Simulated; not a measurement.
# K2Zn2Tl2, a composed functional: a self-consistent calculation at fixed positions

Program: an electronic-structure code (development build), plane waves with its own PAW datasets. The cell is a known structure type with other elements put in, then strained and with its atoms displaced. It was generated, and needn't be a real material.

## Input

Lengths are in Å, energies in eV and positions fractional. Keys for the starting density, mixing and convergence are left out.

```yaml
crystal:
  lattice:
    - [4.438068, -0.029259, -0.038803]
    - [-2.244373, 4.01952, 0.043963]
    - [-0.089742, 0.065593, 10.635521]
  atoms:
    - { symbol: K, position: [0.024131, 0.021679, 0.00659] }
    - { symbol: K, position: [0.990574, 0.972306, 0.502096] }
    - { symbol: Zn, position: [0.358186, 0.672051, 0.741684] }
    - { symbol: Zn, position: [0.689055, 0.33082, 0.267871] }
    - { symbol: Tl, position: [0.374787, 0.700144, 0.254114] }
    - { symbol: Tl, position: [0.678591, 0.333841, 0.762803] }
kpoints:
  mp_grid: { grid: [3, 3, 1], shift: [0, 0, 0] }
magnetization:
  spin_polarized: false
scf:
  occupations: { method: methfessel_paxton, width: 0.0459 }
hamiltonian:
  pseudopotentials: { kind: paw }
  xc:
    exchange: pbe
    correlation: pbe
    exx: { coeff: 0.214, omega: 0.2 }
basis:
  ecutwfc: 420
```

## Result

The hybrid ran on the mesh above. Its free energy and density were then corrected to a 5×5×2 mesh, by adding the change that a PBE run showed between the two meshes.

- Free energy: -32608.5301 eV per cell, -5434.7550 eV per atom (its zero depends on the PAW datasets)
- Valence electrons: 68
- k-points at the start of the run: 5
- Spin: not polarised

Electrons near each atom are the smooth valence density's integral over a sphere (radii in Å: K 1.40, Zn 1.40, Tl 1.40). The spheres may overlap, only waves up to 11 Å⁻¹ are summed, and the values aren't ionic charges.

| Atom | Electrons |
|---|---|
| K 1 | 7.84 |
| K 2 | 7.84 |
| Zn 3 | 11.20 |
| Zn 4 | 11.22 |
| Tl 5 | 11.42 |
| Tl 6 | 11.42 |

Long-wave Fourier components of the smooth valence density, as its integral over the cell times exp(-iG·r), in electrons:

| h k l | d, Å | Re | Im |
|---|---|---|---|
| 0 0 1 | 10.634 | -1.25 | -0.22 |
| 0 0 2 | 5.317 | -27.4 | 2.70 |
| 0 1 0 | 4.004 | -4.13 | 1.08 |
| 1 -1 0 | 3.903 | -6.34 | 1.10 |
| 1 0 0 | 3.861 | -7.21 | 2.53 |
| 0 1 1 | 3.763 | -0.61 | -3.84 |
| 0 1 -1 | 3.733 | 1.64 | -0.47 |
| 1 -1 -1 | 3.689 | 2.04 | -0.96 |
| 1 0 -1 | 3.639 | -1.94 | -0.78 |
| 1 -1 1 | 3.639 | -0.91 | 1.36 |
| 1 0 1 | 3.618 | 2.94 | -1.34 |
| 0 0 3 | 3.545 | 3.11 | -0.67 |
| 0 1 2 | 3.217 | 27.8 | -2.55 |
| 0 1 -2 | 3.180 | 21.4 | 1.06 |

This state isn't known to be the ground state.
